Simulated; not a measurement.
# Ga3Mn9C3, PBEsol: a self-consistent calculation at fixed positions

Program: an electronic-structure code (development build), plane waves with its own PAW datasets. The cell is a slab in vacuum. It was generated, and needn't be a real material.

## Input

Lengths are in Å, energies in eV and positions fractional. Keys for the starting density, mixing and convergence are left out.

```yaml
crystal:
  lattice:
    - [3.924652, 0.0, 0.0]
    - [-0.018577, -3.921603, 0.0]
    - [0.0, 0.0, 26.80427061]
  atoms:
    - { symbol: Ga, position: [0.98647, 0.009393, 0.39138425] }
    - { symbol: Ga, position: [0.958927, 0.004868, 0.53452072] }
    - { symbol: Ga, position: [0.93778, 0.014118, 0.68288635] }
    - { symbol: Mn, position: [0.499044, 0.517042, 0.39176671] }
    - { symbol: Mn, position: [0.465095, 0.516412, 0.53935917] }
    - { symbol: Mn, position: [0.407853, 0.520983, 0.68218325] }
    - { symbol: Mn, position: [0.477954, 0.003559, 0.31984692] }
    - { symbol: Mn, position: [0.513337, 0.009183, 0.46432778] }
    - { symbol: Mn, position: [0.427946, 0.026192, 0.6069631] }
    - { symbol: Mn, position: [0.016033, 0.47721, 0.32307228] }
    - { symbol: Mn, position: [0.987859, 0.537151, 0.4629463] }
    - { symbol: Mn, position: [0.939684, 0.512583, 0.61276924] }
    - { symbol: C, position: [0.512759, 0.470079, 0.31711365] }
    - { symbol: C, position: [0.424816, 0.518513, 0.46578673] }
    - { symbol: C, position: [0.478287, 0.4988, 0.61176858] }
kpoints:
  mp_grid: { grid: [5, 5, 1], shift: [0.5, 0.0, 0.0] }
magnetization:
  spin_polarized: false
scf:
  occupations: { method: fermi_dirac }
  lower_state_search: "off"
hamiltonian:
  pseudopotentials: { kind: paw }
  xc: pbesol
efield:
  axis: 3
  dipole_correction: true
basis:
  ecutwfc: 420
```

## Result

- Free energy: -46782.1731 eV per cell, -3118.8115 eV per atom (its zero depends on the PAW datasets)
- Energy extrapolated to zero smearing: -46781.6776 eV per cell
- Valence electrons: 186
- k-points at the start of the run: 13
- Spin: not polarised

Electrons near each atom are the smooth valence density's integral over a sphere (radii in Å: Ga 1.40, Mn 1.40, C 1.06). The spheres may overlap, only waves up to 11 Å⁻¹ are summed, and the values aren't ionic charges.

| Atom | Electrons |
|---|---|
| Ga 1 | 12.15 |
| Ga 2 | 12.10 |
| Ga 3 | 11.93 |
| Mn 4 | 14.89 |
| Mn 5 | 14.94 |
| Mn 6 | 14.49 |
| Mn 7 | 14.82 |
| Mn 8 | 14.94 |
| Mn 9 | 14.97 |
| Mn 10 | 14.82 |
| Mn 11 | 15.18 |
| Mn 12 | 15.03 |
| C 13 | 4.01 |
| C 14 | 4.26 |
| C 15 | 4.28 |

Long-wave Fourier components of the smooth valence density, as its integral over the cell times exp(-iG·r), in electrons:

| h k l | d, Å | Re | Im |
|---|---|---|---|
| 0 0 1 | 26.804 | -134 | -2.27 |
| 0 0 2 | 13.402 | 27.2 | 1.72 |
| 0 0 3 | 8.935 | 39.1 | 1.01 |
| 0 0 4 | 6.701 | -27.8 | -1.96 |
| 0 0 5 | 5.361 | -14.6 | -1.97 |
| 0 0 6 | 4.467 | 25.7 | 9.01 |
| 1 0 0 | 3.925 | -11.7 | -4.97 |
| 0 1 0 | 3.922 | -13.0 | 1.07 |
| 1 0 1 | 3.883 | 10.1 | 3.82 |
| 1 0 -1 | 3.883 | 7.41 | 0.21 |
| 0 1 1 | 3.880 | 7.72 | -2.37 |
| 0 1 -1 | 3.880 | 10.7 | -1.82 |
| 0 0 7 | 3.829 | 1.25 | -13.4 |
| 1 0 2 | 3.766 | -4.99 | 3.20 |

This state isn't known to be the ground state.
